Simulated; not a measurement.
# Sr2Co2S4, r2SCAN: a self-consistent calculation at fixed positions

Program: an electronic-structure code (development build), plane waves with its own PAW datasets. The cell is a known structure type with other elements put in, at an estimated volume. It was generated, and needn't be a real material.

## Input

Lengths are in Å, energies in eV and positions fractional. Keys for the starting density, mixing and convergence are left out.

```yaml
crystal:
  lattice:
    - [4.541586, 0.0, 0.0]
    - [0.0, 8.875608, 0.0]
    - [-0.034064, 0.0, 4.538478]
  atoms:
    - { symbol: Sr, position: [0.75, 0.1976, 0.75] }
    - { symbol: Sr, position: [0.25, 0.8024, 0.25] }
    - { symbol: Co, position: [0.75, 0.5938, 0.75] }
    - { symbol: Co, position: [0.25, 0.4062, 0.25] }
    - { symbol: S, position: [0.75, 0.849, 0.75] }
    - { symbol: S, position: [0.25, 0.151, 0.25] }
    - { symbol: S, position: [0.75, 0.5, 0.25] }
    - { symbol: S, position: [0.25, 0.5, 0.75] }
kpoints:
  mp_grid: { grid: [4, 2, 4], shift: [0.0, 0.0, 0.5] }
magnetization:
  spin_polarized: false
scf:
  occupations: { method: fermi_dirac }
  lower_state_search: "off"
hamiltonian:
  pseudopotentials: { kind: paw }
  xc: r2scan
basis:
  ecutwfc: 500
```

## Result

- Free energy: -21005.7330 eV per cell, -2625.7166 eV per atom (its zero depends on the PAW datasets)
- Energy extrapolated to zero smearing: -21005.6158 eV per cell
- Valence electrons: 78
- k-points at the start of the run: 16
- Spin: not polarised

Electrons near each atom are the smooth valence density's integral over a sphere (radii in Å: Sr 1.40, Co 1.39, S 1.32). The spheres may overlap, only waves up to 11 Å⁻¹ are summed, and the values aren't ionic charges.

| Atom | Electrons |
|---|---|
| Sr 1 | 7.94 |
| Sr 2 | 7.94 |
| Co 3 | 16.63 |
| Co 4 | 16.63 |
| S 5 | 5.34 |
| S 6 | 5.34 |
| S 7 | 5.36 |
| S 8 | 5.36 |

Long-wave Fourier components of the smooth valence density, as its integral over the cell times exp(-iG·r), in electrons:

| h k l | d, Å | Re | Im |
|---|---|---|---|
| 0 1 0 | 8.876 | -25.9 | 0.00 |
| 0 2 0 | 4.438 | 6.37 | 0.00 |
| 1 1 0 | 4.043 | -10.7 | 0.00 |
| 1 -1 0 | 4.043 | 10.7 | 0.00 |
| 0 1 1 | 4.041 | -10.7 | 0.00 |
| 0 1 -1 | 4.041 | 10.7 | 0.00 |
| 1 0 -1 | 3.222 | 36.1 | 0.00 |
| 1 0 1 | 3.198 | -35.9 | 0.00 |
| 1 2 0 | 3.174 | 24.3 | 0.00 |
| 1 -2 0 | 3.174 | -24.3 | 0.00 |
| 0 2 1 | 3.173 | 24.3 | 0.00 |
| 0 2 -1 | 3.173 | -24.3 | 0.00 |
| 1 1 -1 | 3.029 | -9.56 | 0.00 |
| 1 -1 -1 | 3.029 | -9.56 | 0.00 |

This state isn't known to be the ground state.
